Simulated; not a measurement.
# Cd6Sn2, PBE: a self-consistent calculation at fixed positions

Program: an electronic-structure code (development build), plane waves with its own PAW datasets. The cell is disordered. It was generated, and needn't be a real material.

## Input

Lengths are in Å, energies in eV and positions fractional. Keys for the starting density, mixing and convergence are left out.

```yaml
crystal:
  lattice:
    - [5.044076, 0.329254, 0.715212]
    - [-0.432622, 6.250221, -1.447814]
    - [-1.164502, -0.282095, 5.878592]
  atoms:
    - { symbol: Cd, position: [0.103827, 0.153587, 0.16546] }
    - { symbol: Cd, position: [0.729429, 0.840502, 0.265271] }
    - { symbol: Cd, position: [0.378714, 0.76112, 0.622399] }
    - { symbol: Cd, position: [0.150778, 0.577316, 0.975484] }
    - { symbol: Cd, position: [0.865624, 0.529397, 0.526459] }
    - { symbol: Cd, position: [0.646305, 0.378464, 0.046085] }
    - { symbol: Sn, position: [0.987904, 0.11806, 0.685063] }
    - { symbol: Sn, position: [0.481647, 0.202446, 0.549543] }
kpoints:
  mp_grid: { grid: [4, 3, 3], shift: [0.5, 0.5, 0.0] }
magnetization:
  spin_polarized: false
scf:
  occupations: { method: fermi_dirac }
  lower_state_search: "off"
hamiltonian:
  pseudopotentials: { kind: paw }
  xc: pbe
basis:
  ecutwfc: 420
```

## Result

- Free energy: -61573.3087 eV per cell, -7696.6636 eV per atom (its zero depends on the PAW datasets)
- Energy extrapolated to zero smearing: -61573.2630 eV per cell
- Valence electrons: 148
- k-points at the start of the run: 18
- Spin: not polarised

Electrons near each atom are the smooth valence density's integral over a sphere (radii in Å: Cd 1.40, Sn 1.40). The spheres may overlap, only waves up to 11 Å⁻¹ are summed, and the values aren't ionic charges.

| Atom | Electrons |
|---|---|
| Cd 1 | 18.77 |
| Cd 2 | 18.78 |
| Cd 3 | 18.73 |
| Cd 4 | 18.73 |
| Cd 5 | 18.81 |
| Cd 6 | 18.79 |
| Sn 7 | 12.37 |
| Sn 8 | 12.39 |

Long-wave Fourier components of the smooth valence density, as its integral over the cell times exp(-iG·r), in electrons:

| h k l | d, Å | Re | Im |
|---|---|---|---|
| 0 1 0 | 6.212 | -13.0 | -2.05 |
| 0 0 1 | 5.790 | -4.33 | -5.57 |
| 1 0 0 | 5.090 | 10.0 | 6.84 |
| 0 1 -1 | 4.908 | -8.76 | -4.33 |
| 1 -1 0 | 4.041 | -3.51 | 0.87 |
| 1 0 -1 | 3.960 | -8.21 | -5.23 |
| 1 1 0 | 3.841 | -0.14 | -14.4 |
| 0 1 1 | 3.780 | -16.3 | -22.1 |
| 1 0 1 | 3.699 | 26.9 | -14.2 |
| 1 1 -1 | 3.564 | 15.8 | -4.10 |
| 1 -1 1 | 3.503 | 5.79 | -23.4 |
| 1 -1 -1 | 3.152 | 5.52 | 31.6 |
| 0 2 0 | 3.106 | -9.22 | -14.1 |
| 0 2 -1 | 3.086 | -5.79 | 3.42 |

This state isn't known to be the ground state.
